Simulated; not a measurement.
# Zn2, PBE: a self-consistent calculation at fixed positions

Program: an electronic-structure code (development build), plane waves with its own PAW datasets. The system is an isolated atom, molecule or cluster in a periodic box.

## Input

Lengths are in Å, energies in eV and positions fractional. Keys for the starting density, mixing and convergence are left out.

```yaml
crystal:
  lattice:
    - [10.016566, 0.0, 0.0]
    - [0.0, 13.357368, 0.0]
    - [0.0, 0.0, 10.418729]
  atoms:
    - { symbol: Zn, position: [0.762257, 0.36535, 0.816534] }
    - { symbol: Zn, position: [0.644597, 0.499768, 0.763948] }
kpoints:
  mp_grid: { grid: [1, 1, 1], shift: [0.0, 0.0, 0.0] }
magnetization:
  spin_polarized: false
scf:
  occupations: { method: fermi_dirac }
  lower_state_search: "off"
hamiltonian:
  pseudopotentials: { kind: paw }
  xc: pbe
basis:
  ecutwfc: 420
```

## Result

- Free energy: -6635.2524 eV per cell, -3317.6262 eV per atom (its zero depends on the PAW datasets)
- Energy extrapolated to zero smearing: -6635.2524 eV per cell
- Valence electrons: 24
- k-points at the start of the run: 1
- Spin: not polarised

Electrons near each atom are the smooth valence density's integral over a sphere (radii in Å: Zn 1.40). The spheres may overlap, only waves up to 11 Å⁻¹ are summed, and the values aren't ionic charges.

| Atom | Electrons |
|---|---|
| Zn 1 | 11.06 |
| Zn 2 | 11.06 |

Long-wave Fourier components of the smooth valence density, as its integral over the cell times exp(-iG·r), in electrons:

| h k l | d, Å | Re | Im |
|---|---|---|---|
| 0 1 0 | 13.357 | -19.4 | -8.77 |
| 0 0 1 | 10.419 | 5.70 | 22.1 |
| 1 0 0 | 10.017 | -6.19 | 20.5 |
| 0 1 1 | 8.215 | 3.72 | -21.5 |
| 0 1 -1 | 8.215 | -11.7 | 14.6 |
| 1 1 0 | 8.014 | 14.8 | -17.0 |
| 1 -1 0 | 8.014 | -2.05 | -15.5 |
| 1 0 1 | 7.221 | -19.1 | -0.76 |
| 1 0 -1 | 7.221 | 18.6 | 11.3 |
| 0 2 0 | 6.679 | 9.57 | 10.8 |
| 1 1 1 | 6.352 | 19.4 | 9.69 |
| 1 1 -1 | 6.352 | -12.1 | -17.6 |
| 1 -1 1 | 6.352 | 11.5 | -4.64 |
| 1 -1 -1 | 6.352 | -17.5 | -2.14 |

This state isn't known to be the ground state.
